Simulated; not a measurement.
# Au3Gd3In3, PBE +U: a self-consistent calculation at fixed positions

Program: an electronic-structure code (development build), plane waves with its own PAW datasets. The cell is a known structure type with other elements put in, at an estimated volume. It was generated, and needn't be a real material.

## Input

Lengths are in Å, energies in eV and positions fractional. Keys for the starting density, mixing and convergence are left out.

```yaml
crystal:
  lattice:
    - [7.66809098, 0.0, 0.0]
    - [-3.83404499, 6.64076596, 0.0]
    - [0.0, 0.0, 4.1776156]
  atoms:
    - { symbol: Au, position: [0.3333, 0.6667, 0.0] }
    - { symbol: Au, position: [0.6667, 0.3333, 0.0] }
    - { symbol: Au, position: [0.0, 0.0, 0.5] }
    - { symbol: Gd, position: [0.585, 0.0, 0.5] }
    - { symbol: Gd, position: [0.415, 0.415, 0.5] }
    - { symbol: Gd, position: [0.0, 0.585, 0.5] }
    - { symbol: In, position: [0.245, 0.0, 0.0] }
    - { symbol: In, position: [0.755, 0.755, 0.0] }
    - { symbol: In, position: [0.0, 0.245, 0.0] }
kpoints:
  mp_grid: { grid: [3, 3, 4], shift: [0.0, 0.0, 0.0] }
magnetization:
  spin_polarized: true
scf:
  occupations: { method: cold, width: 0.1592 }
hamiltonian:
  pseudopotentials: { kind: paw }
  xc: pbe
  hubbard:
    projectors: all-electron-ortho-atomic
    sites: [{ species: Gd, l: f, u_eff: 4.2 }]
basis:
  ecutwfc: 420
```

## Result

- Free energy: -84244.3228 eV per cell, -9360.4803 eV per atom (its zero depends on the PAW datasets)
- Energy extrapolated to zero smearing: -84244.3197 eV per cell
- Valence electrons: 150
- k-points at the start of the run: 19 (the crystal's symmetry wasn't imposed)
- Spin: collinear
- Total spin moment of the cell: about 22.4 μB

Electrons near each atom are the smooth valence density's integral over a sphere (radii in Å: Au 1.40, Gd 1.40, In 1.40). The spheres may overlap, only waves up to 11 Å⁻¹ are summed, and the values aren't ionic charges. The spin moments are the program's own, from other spheres that don't overlap.

| Atom | Electrons | Spin moment, μB |
|---|---|---|
| Au 1 | 17.91 | 0.03 |
| Au 2 | 17.91 | 0.03 |
| Au 3 | 17.99 | 0.01 |
| Gd 4 | 15.63 | 7.16 |
| Gd 5 | 15.63 | 7.16 |
| Gd 6 | 15.63 | 7.16 |
| In 7 | 11.54 | 0.01 |
| In 8 | 11.54 | 0.01 |
| In 9 | 11.54 | 0.01 |

Long-wave Fourier components of the smooth valence density, as its integral over the cell times exp(-iG·r), in electrons:

| h k l | d, Å | Re | Im |
|---|---|---|---|
| 0 1 0 | 6.641 | 0.81 | 0.00 |
| 1 0 0 | 6.641 | 0.81 | 0.00 |
| 1 -1 0 | 6.641 | 0.80 | 0.00 |
| 0 0 1 | 4.178 | 4.23 | 0.00 |
| 1 1 0 | 3.834 | 18.1 | 5.88 |
| 1 -2 0 | 3.834 | 18.1 | 5.88 |
| 2 -1 0 | 3.834 | 18.1 | -5.88 |
| 0 1 1 | 3.536 | -9.02 | 0.00 |
| 0 1 -1 | 3.536 | -9.02 | 0.00 |
| 1 0 1 | 3.536 | -9.02 | 0.00 |
| 1 0 -1 | 3.536 | -9.02 | 0.00 |
| 1 -1 1 | 3.536 | -9.03 | 0.00 |
| 1 -1 -1 | 3.536 | -9.03 | 0.00 |
| 0 2 0 | 3.320 | 13.7 | 0.00 |

This state isn't known to be the ground state.
